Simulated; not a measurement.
# Pt4Y2, PBE: a self-consistent calculation at fixed positions

Program: an electronic-structure code (development build), plane waves with its own PAW datasets. The cell is a known structure type with other elements put in, then strained and with its atoms displaced. It was generated, and needn't be a real material.

## Input

Lengths are in Å, energies in eV and positions fractional. Keys for the starting density, mixing and convergence are left out.

```yaml
crystal:
  lattice:
    - [0.153869, 3.638175, 3.775885]
    - [3.815091, 0.046316, 3.883438]
    - [3.845227, 3.775863, 0.01618]
  atoms:
    - { symbol: Pt, position: [0.623026, 0.614649, 0.631736] }
    - { symbol: Pt, position: [0.113186, 0.646864, 0.612353] }
    - { symbol: Pt, position: [0.61889, 0.622771, 0.128397] }
    - { symbol: Pt, position: [0.634115, 0.108721, 0.617457] }
    - { symbol: "Y", position: [0.006561, 0.008733, 0.982905] }
    - { symbol: "Y", position: [0.239159, 0.254455, 0.244246] }
kpoints:
  mp_grid: { grid: [4, 4, 4], shift: [0.5, 0.5, 0.0] }
magnetization:
  spin_polarized: false
scf:
  occupations: { method: fermi_dirac }
  lower_state_search: "off"
hamiltonian:
  pseudopotentials: { kind: paw }
  xc: pbe
basis:
  ecutwfc: 420
```

## Result

- Free energy: -57795.1413 eV per cell, -9632.5235 eV per atom (its zero depends on the PAW datasets)
- Energy extrapolated to zero smearing: -57795.0806 eV per cell
- Valence electrons: 94
- k-points at the start of the run: 32
- Spin: not polarised

Electrons near each atom are the smooth valence density's integral over a sphere (radii in Å: Pt 1.40, Y 1.40). The spheres may overlap, only waves up to 11 Å⁻¹ are summed, and the values aren't ionic charges.

| Atom | Electrons |
|---|---|
| Pt 1 | 17.24 |
| Pt 2 | 17.38 |
| Pt 3 | 17.25 |
| Pt 4 | 17.32 |
| Y 5 | 8.99 |
| Y 6 | 8.98 |

Long-wave Fourier components of the smooth valence density, as its integral over the cell times exp(-iG·r), in electrons:

| h k l | d, Å | Re | Im |
|---|---|---|---|
| 1 1 1 | 4.414 | -12.0 | -13.4 |
| 0 0 1 | 4.392 | -13.3 | 12.2 |
| 0 1 0 | 4.338 | -11.0 | 13.5 |
| 1 0 0 | 4.178 | -11.0 | 12.8 |
| 1 1 0 | 3.819 | 1.92 | -0.91 |
| 0 1 1 | 3.748 | -2.29 | 0.18 |
| 1 0 1 | 3.680 | -2.66 | -0.40 |
| 1 2 1 | 2.721 | 9.32 | -3.63 |
| 1 1 2 | 2.694 | 8.84 | 3.32 |
| 0 1 -1 | 2.684 | 8.67 | -2.94 |
| 1 0 -1 | 2.631 | 8.64 | -1.50 |
| 2 1 1 | 2.617 | 8.65 | 0.18 |
| 1 -1 0 | 2.562 | 8.68 | -0.27 |
| 1 2 0 | 2.318 | 11.8 | 17.7 |

This state isn't known to be the ground state.
